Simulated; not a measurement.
# B4O2, a composed functional: a self-consistent calculation at fixed positions

Program: an electronic-structure code (development build), plane waves with its own PAW datasets. The cell is strained, with displaced atoms. It was generated, and needn't be a real material.

## Input

Lengths are in Å, energies in eV and positions fractional. Keys for the starting density, mixing and convergence are left out.

```yaml
crystal:
  lattice:
    - [2.892139, -0.014939, 0.163007]
    - [-1.459007, 2.559959, -0.027706]
    - [0.39928, 0.152162, 7.109011]
  atoms:
    - { symbol: B, position: [0.033388, 0.03991, 0.373901] }
    - { symbol: B, position: [0.957515, 0.944154, 0.607739] }
    - { symbol: B, position: [0.623819, 0.336008, 0.038166] }
    - { symbol: B, position: [0.314108, 0.663483, 0.973736] }
    - { symbol: O, position: [0.649734, 0.274822, 0.306625] }
    - { symbol: O, position: [0.32548, 0.614806, 0.73568] }
kpoints:
  mp_grid: { grid: [4, 4, 2], shift: [0, 0, 0] }
magnetization:
  spin_polarized: false
scf:
  occupations: { method: fermi_dirac }
hamiltonian:
  pseudopotentials: { kind: paw }
  xc:
    exchange: hjs_pbesol
    correlation: pbesol
    exx: { coeff: 0.272, omega: 0.238 }
basis:
  ecutwfc: 420
```

## Result

The hybrid ran on the mesh above. Its free energy and density were then corrected to a 7×7×3 mesh, by adding the change that a PBEsol run showed between the two meshes.

- Free energy: -1735.0117 eV per cell, -289.1686 eV per atom (its zero depends on the PAW datasets)
- Valence electrons: 24
- k-points at the start of the run: 20
- Spin: not polarised

Electrons near each atom are the smooth valence density's integral over a sphere (radii in Å: B 1.15, O 0.95). The spheres may overlap, only waves up to 11 Å⁻¹ are summed, and the values aren't ionic charges.

| Atom | Electrons |
|---|---|
| B 1 | 3.13 |
| B 2 | 2.63 |
| B 3 | 3.04 |
| B 4 | 3.25 |
| O 5 | 5.72 |
| O 6 | 5.61 |

Long-wave Fourier components of the smooth valence density, as its integral over the cell times exp(-iG·r), in electrons:

| h k l | d, Å | Re | Im |
|---|---|---|---|
| 0 0 1 | 7.070 | -1.03 | -0.06 |
| 0 0 2 | 3.535 | -4.36 | 2.04 |
| 0 1 0 | 2.551 | -2.81 | -1.18 |
| 1 -1 0 | 2.522 | -2.72 | 0.82 |
| 1 0 0 | 2.492 | -3.26 | -0.44 |
| 1 0 1 | 2.443 | 4.87 | -0.66 |
| 1 -1 1 | 2.435 | -7.22 | 1.99 |
| 0 1 1 | 2.433 | -8.01 | -1.29 |
| 0 1 -1 | 2.367 | 4.66 | 3.21 |
| 0 0 3 | 2.357 | 6.27 | -1.92 |
| 1 -1 -1 | 2.319 | 5.18 | -0.88 |
| 1 0 -1 | 2.268 | -6.62 | -1.26 |
| 1 0 2 | 2.161 | 0.94 | -0.10 |
| 1 -1 2 | 2.132 | 4.22 | -2.76 |

This state isn't known to be the ground state.
